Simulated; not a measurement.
# U2B6Re2, r2SCAN: a self-consistent calculation at fixed positions

Program: an electronic-structure code (development build), plane waves with its own PAW datasets. The cell matches entry 1510951 of the Crystallography Open Database, at 1.014 times its volume per atom.

## Input

Lengths are in Å, energies in eV and positions fractional. Keys for the starting density, mixing and convergence are left out.

```yaml
crystal:
  lattice:
    - [5.10584, 0.0, 0.0]
    - [-2.55292, 4.42179, 0.0]
    - [0.0, 0.0, 5.117894]
  atoms:
    - { symbol: U, position: [0.3333, 0.6667, 0.25] }
    - { symbol: U, position: [0.6666, 0.3333, 0.75] }
    - { symbol: B, position: [0.774, 0.548, 0.25] }
    - { symbol: B, position: [0.226, 0.774, 0.75] }
    - { symbol: B, position: [0.452, 0.226, 0.25] }
    - { symbol: B, position: [0.226, 0.452, 0.75] }
    - { symbol: B, position: [0.774, 0.226, 0.25] }
    - { symbol: B, position: [0.548, 0.774, 0.75] }
    - { symbol: Re, position: [0.0, 0.0, 0.0] }
    - { symbol: Re, position: [0.0, 0.0, 0.5] }
kpoints:
  mp_grid: { grid: [4, 4, 4], shift: [0.0, 0.0, 0.5] }
magnetization:
  spin_polarized: false
scf:
  occupations: { method: fermi_dirac }
  lower_state_search: standard
hamiltonian:
  pseudopotentials: { kind: paw }
  xc: r2scan
basis:
  ecutwfc: 500
```

## Result

- Free energy: -50904.5860 eV per cell, -5090.4586 eV per atom (its zero depends on the PAW datasets)
- Energy extrapolated to zero smearing: -50904.4916 eV per cell
- Valence electrons: 76
- k-points at the start of the run: 14
- Spin: not polarised

Electrons near each atom are the smooth valence density's integral over a sphere (radii in Å: U 1.40, B 1.15, Re 1.40). The spheres may overlap, only waves up to 11 Å⁻¹ are summed, and the values aren't ionic charges.

| Atom | Electrons |
|---|---|
| U 1 | 10.97 |
| U 2 | 10.97 |
| B 3 | 3.43 |
| B 4 | 3.43 |
| B 5 | 3.43 |
| B 6 | 3.43 |
| B 7 | 3.43 |
| B 8 | 3.43 |
| Re 9 | 13.95 |
| Re 10 | 13.95 |

Long-wave Fourier components of the smooth valence density, as the integral over the cell of the density times exp(-iG·r), in electrons:

| h k l | d, Å | Re | Im |
|---|---|---|---|
| 0 1 0 | 4.422 | 10.8 | 0.00 |
| 1 0 0 | 4.422 | 10.7 | 0.00 |
| 1 -1 0 | 4.422 | 10.7 | 0.00 |
| 0 1 1 | 3.346 | 5.50 | 0.00 |
| 0 1 -1 | 3.346 | -5.50 | 0.00 |
| 1 0 1 | 3.346 | -5.50 | 0.00 |
| 1 0 -1 | 3.346 | 5.50 | 0.00 |
| 1 -1 1 | 3.346 | 5.50 | 0.00 |
| 1 -1 -1 | 3.346 | -5.50 | 0.00 |
| 0 0 2 | 2.559 | -0.72 | 0.00 |
| 1 1 0 | 2.553 | 21.4 | 0.00 |
| 1 -2 0 | 2.553 | 21.4 | 0.00 |
| 2 -1 0 | 2.553 | 21.4 | 0.00 |
| 0 1 2 | 2.215 | 14.6 | 0.00 |

This state isn't known to be the ground state.
